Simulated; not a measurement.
# Sc2Sr2Sn2, RPBE: a self-consistent calculation at fixed positions

Program: an electronic-structure code (development build), plane waves with its own PAW datasets. The cell is a known structure type with other elements put in, at an estimated volume. It was generated, and needn't be a real material.

## Input

Lengths are in Å, energies in eV and positions fractional. Keys for the starting density, mixing and convergence are left out.

```yaml
crystal:
  lattice:
    - [4.83973, 0.0, 0.0]
    - [0.0, 4.83973, 0.0]
    - [0.0, 0.0, 8.055809]
  atoms:
    - { symbol: Sc, position: [0.75, 0.25, 0.5] }
    - { symbol: Sc, position: [0.25, 0.75, 0.5] }
    - { symbol: Sr, position: [0.25, 0.25, 0.1702] }
    - { symbol: Sr, position: [0.75, 0.75, 0.8298] }
    - { symbol: Sn, position: [0.25, 0.25, 0.7145] }
    - { symbol: Sn, position: [0.75, 0.75, 0.2855] }
kpoints:
  mp_grid: { grid: [4, 4, 3], shift: [0.0, 0.0, 0.0] }
magnetization:
  spin_polarized: false
scf:
  occupations: { method: cold, width: 0.058 }
  lower_state_search: "off"
hamiltonian:
  pseudopotentials: { kind: paw }
  xc: rpbe
basis:
  ecutwfc: 420
```

## Result

- Free energy: -23451.0827 eV per cell, -3908.5138 eV per atom (its zero depends on the PAW datasets)
- Energy extrapolated to zero smearing: -23451.0829 eV per cell
- Valence electrons: 70
- k-points at the start of the run: 12
- Spin: not polarised

Electrons near each atom are the smooth valence density's integral over a sphere (radii in Å: Sc 1.40, Sr 1.40, Sn 1.40). The spheres may overlap, only waves up to 11 Å⁻¹ are summed, and the values aren't ionic charges.

| Atom | Electrons |
|---|---|
| Sc 1 | 9.49 |
| Sc 2 | 9.49 |
| Sr 3 | 8.01 |
| Sr 4 | 8.01 |
| Sn 5 | 12.39 |
| Sn 6 | 12.39 |

Long-wave Fourier components of the smooth valence density, as its integral over the cell times exp(-iG·r), in electrons:

| h k l | d, Å | Re | Im |
|---|---|---|---|
| 0 0 1 | 8.056 | -17.4 | 0.00 |
| 0 1 1 | 4.149 | 9.21 | 0.00 |
| 0 1 -1 | 4.149 | -9.21 | 0.00 |
| 1 0 1 | 4.149 | 9.21 | 0.00 |
| 1 0 -1 | 4.149 | -9.21 | 0.00 |
| 0 0 2 | 4.028 | -9.61 | 0.00 |
| 1 1 0 | 3.422 | -14.9 | 0.00 |
| 1 -1 0 | 3.422 | 14.9 | 0.00 |
| 1 1 1 | 3.150 | -14.0 | 0.00 |
| 1 1 -1 | 3.150 | -14.0 | 0.00 |
| 1 -1 1 | 3.150 | 14.0 | 0.00 |
| 1 -1 -1 | 3.150 | 14.0 | 0.00 |
| 0 1 2 | 3.096 | -15.3 | 0.00 |
| 0 1 -2 | 3.096 | 15.3 | 0.00 |

This state isn't known to be the ground state.
